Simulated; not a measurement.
# Au6In2, a composed functional: a self-consistent calculation at fixed positions

Program: an electronic-structure code (development build), plane waves with its own PAW datasets. The cell is strained, with displaced atoms. It was generated, and needn't be a real material.

## Input

Lengths are in Å, energies in eV and positions fractional. Keys for the starting density, mixing and convergence are left out.

```yaml
crystal:
  lattice:
    - [5.928868, 0.011392, 0.14226]
    - [0.00922, 4.726624, 0.032391]
    - [0.125375, 0.035271, 5.047652]
  atoms:
    - { symbol: Au, position: [0.988084, 0.515593, 0.676404] }
    - { symbol: Au, position: [0.503683, 0.008174, 0.347426] }
    - { symbol: In, position: [0.024588, 0.038988, 0.327776] }
    - { symbol: In, position: [0.477767, 0.464018, 0.659675] }
    - { symbol: Au, position: [0.248831, 0.954273, 0.827882] }
    - { symbol: Au, position: [0.766957, 0.991542, 0.830088] }
    - { symbol: Au, position: [0.741003, 0.514028, 0.187536] }
    - { symbol: Au, position: [0.2443, 0.508464, 0.153456] }
kpoints:
  mp_grid: { grid: [2, 2, 2], shift: [0, 0, 0] }
magnetization:
  spin_polarized: false
scf:
  occupations: { method: fermi_dirac }
hamiltonian:
  pseudopotentials: { kind: paw }
  xc:
    exchange: hjs_pbesol
    correlation: pbesol
    exx: { coeff: 0.197, omega: 0.285 }
basis:
  ecutwfc: 420
```

## Result

The hybrid ran on the mesh above. Its free energy and density were then corrected to a 3×4×4 mesh, by adding the change that a PBEsol run showed between the two meshes.

- Free energy: -89317.5089 eV per cell, -11164.6886 eV per atom (its zero depends on the PAW datasets)
- Valence electrons: 140
- k-points at the start of the run: 8
- Spin: not polarised

Electrons near each atom are the smooth valence density's integral over a sphere (radii in Å: Au 1.40, In 1.40). The spheres may overlap, only waves up to 11 Å⁻¹ are summed, and the values aren't ionic charges.

| Atom | Electrons |
|---|---|
| Au 1 | 17.95 |
| Au 2 | 17.94 |
| In 3 | 11.53 |
| In 4 | 11.55 |
| Au 5 | 18.01 |
| Au 6 | 17.90 |
| Au 7 | 17.90 |
| Au 8 | 17.98 |

Long-wave Fourier components of the smooth valence density, as its integral over the cell times exp(-iG·r), in electrons:

| h k l | d, Å | Re | Im |
|---|---|---|---|
| 1 0 0 | 5.923 | 1.48 | -1.69 |
| 0 0 1 | 5.043 | 3.55 | 1.01 |
| 0 1 0 | 4.726 | -0.57 | 3.37 |
| 1 0 1 | 3.936 | 3.97 | 8.51 |
| 1 0 -1 | 3.751 | 2.41 | -11.9 |
| 1 1 0 | 3.700 | -6.46 | 1.64 |
| 1 -1 0 | 3.688 | -10.4 | -2.26 |
| 0 1 1 | 3.472 | -5.55 | 13.6 |
| 0 1 -1 | 3.425 | 2.80 | -4.14 |
| 1 1 1 | 3.044 | 0.87 | 4.56 |
| 1 -1 1 | 3.005 | 5.12 | 0.66 |
| 2 0 0 | 2.962 | -8.70 | 1.13 |
| 1 -1 -1 | 2.950 | 2.41 | 6.54 |
| 1 1 -1 | 2.926 | 12.5 | -0.73 |

This state isn't known to be the ground state.
